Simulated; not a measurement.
# Nb4Pt4Si4, PBE: a self-consistent calculation at fixed positions

Program: an electronic-structure code (development build), plane waves with its own PAW datasets. The cell matches entry 1522281 of the Crystallography Open Database, at 1.033 times its volume per atom.

## Input

Lengths are in Å, energies in eV and positions fractional. Keys for the starting density, mixing and convergence are left out.

```yaml
crystal:
  lattice:
    - [6.480586, 0.0, 0.0]
    - [0.0, 3.85843, 0.0]
    - [0.0, 0.0, 7.435843]
  atoms:
    - { symbol: Nb, position: [0.0264, 0.25, 0.1687] }
    - { symbol: Nb, position: [0.4736, 0.75, 0.6687] }
    - { symbol: Nb, position: [0.5264, 0.25, 0.3313] }
    - { symbol: Nb, position: [0.9736, 0.75, 0.8313] }
    - { symbol: Pt, position: [0.1506, 0.25, 0.5637] }
    - { symbol: Pt, position: [0.3494, 0.75, 0.0637] }
    - { symbol: Pt, position: [0.6506, 0.25, 0.9363] }
    - { symbol: Pt, position: [0.8494, 0.75, 0.4363] }
    - { symbol: Si, position: [0.7706, 0.25, 0.6308] }
    - { symbol: Si, position: [0.7294, 0.75, 0.1308] }
    - { symbol: Si, position: [0.2706, 0.25, 0.8692] }
    - { symbol: Si, position: [0.2294, 0.75, 0.3692] }
kpoints:
  mp_grid: { grid: [3, 5, 3], shift: [0.5, 0.5, 0.5] }
magnetization:
  spin_polarized: false
scf:
  occupations: { method: fermi_dirac }
  lower_state_search: "off"
hamiltonian:
  pseudopotentials: { kind: paw }
  xc: pbe
basis:
  ecutwfc: 420
```

## Result

- Free energy: -70854.1712 eV per cell, -5904.5143 eV per atom (its zero depends on the PAW datasets)
- Energy extrapolated to zero smearing: -70854.0444 eV per cell
- Valence electrons: 140
- k-points at the start of the run: 12
- Spin: not polarised

Electrons near each atom are the smooth valence density's integral over a sphere (radii in Å: Nb 1.40, Pt 1.40, Si 1.40). The spheres may overlap, only waves up to 11 Å⁻¹ are summed, and the values aren't ionic charges.

| Atom | Electrons |
|---|---|
| Nb 1 | 11.29 |
| Nb 2 | 11.29 |
| Nb 3 | 11.29 |
| Nb 4 | 11.29 |
| Pt 5 | 17.31 |
| Pt 6 | 17.31 |
| Pt 7 | 17.31 |
| Pt 8 | 17.31 |
| Si 9 | 3.98 |
| Si 10 | 3.98 |
| Si 11 | 3.98 |
| Si 12 | 3.98 |

Long-wave Fourier components of the smooth valence density, as its integral over the cell times exp(-iG·r), in electrons:

| h k l | d, Å | Re | Im |
|---|---|---|---|
| 1 0 1 | 4.886 | -13.3 | 0.00 |
| 1 0 -1 | 4.886 | -13.3 | 0.00 |
| 0 0 2 | 3.718 | 17.9 | 0.00 |
| 0 1 1 | 3.425 | -3.71 | 0.00 |
| 0 1 -1 | 3.425 | 3.71 | 0.00 |
| 2 0 0 | 3.240 | 7.87 | 0.00 |
| 1 0 2 | 3.225 | -25.9 | 0.00 |
| 1 0 -2 | 3.225 | 25.9 | 0.00 |
| 1 1 1 | 3.028 | 27.5 | 0.00 |
| 1 1 -1 | 3.028 | 27.5 | 0.00 |
| 1 -1 1 | 3.028 | -27.5 | 0.00 |
| 1 -1 -1 | 3.028 | -27.5 | 0.00 |
| 2 0 1 | 2.970 | 7.55 | 0.00 |
| 2 0 -1 | 2.970 | -7.55 | 0.00 |

This state isn't known to be the ground state.
